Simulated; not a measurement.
# TmSn3, PBE: a self-consistent calculation at fixed positions

Program: an electronic-structure code (development build), plane waves with its own PAW datasets. The cell is a known structure type with other elements put in, then strained and with its atoms displaced. It was generated, and needn't be a real material.

## Input

Lengths are in Å, energies in eV and positions fractional. Keys for the starting density, mixing and convergence are left out.

```yaml
crystal:
  lattice:
    - [4.653345, 0.084111, -0.003702]
    - [0.084111, 4.705872, -0.030868]
    - [-0.003702, -0.030868, 4.591018]
  atoms:
    - { symbol: Tm, position: [0.01679, 0.081603, 0.960479] }
    - { symbol: Sn, position: [0.931234, 0.487993, 0.460001] }
    - { symbol: Sn, position: [0.452359, 0.969366, 0.506609] }
    - { symbol: Sn, position: [0.548324, 0.528608, 0.08072] }
kpoints:
  mp_grid: { grid: [4, 4, 4], shift: [0.5, 0.5, 0.0] }
magnetization:
  spin_polarized: false
scf:
  occupations: { method: fermi_dirac }
  lower_state_search: "off"
hamiltonian:
  pseudopotentials: { kind: paw }
  xc: pbe
basis:
  ecutwfc: 420
```

## Result

- Free energy: -30984.3514 eV per cell, -7746.0879 eV per atom (its zero depends on the PAW datasets)
- Energy extrapolated to zero smearing: -30984.1798 eV per cell
- Valence electrons: 65
- k-points at the start of the run: 32
- Spin: not polarised

Electrons near each atom are the smooth valence density's integral over a sphere (radii in Å: Tm 1.40, Sn 1.40). The spheres may overlap, only waves up to 11 Å⁻¹ are summed, and the values aren't ionic charges.

| Atom | Electrons |
|---|---|
| Tm 1 | 20.95 |
| Sn 2 | 12.44 |
| Sn 3 | 12.29 |
| Sn 4 | 12.43 |

Long-wave Fourier components of the smooth valence density, as its integral over the cell times exp(-iG·r), in electrons:

| h k l | d, Å | Re | Im |
|---|---|---|---|
| 0 1 0 | 4.703 | 5.79 | -6.26 |
| 1 0 0 | 4.651 | 8.16 | 2.54 |
| 0 0 1 | 4.591 | 6.67 | -2.74 |
| 1 1 0 | 3.368 | 5.88 | -22.5 |
| 0 1 -1 | 3.307 | 3.74 | -17.9 |
| 1 0 -1 | 3.269 | 6.49 | -6.15 |
| 1 0 1 | 3.265 | 11.9 | 5.39 |
| 0 1 1 | 3.264 | 8.76 | 2.70 |
| 1 -1 0 | 3.249 | 6.89 | 1.49 |
| 1 1 -1 | 2.729 | 30.8 | -5.50 |
| 1 1 1 | 2.702 | 29.8 | -3.25 |
| 1 -1 1 | 2.663 | 30.7 | 9.26 |
| 1 -1 -1 | 2.642 | 35.4 | 6.84 |
| 0 2 0 | 2.352 | 25.2 | -10.4 |

This state isn't known to be the ground state.
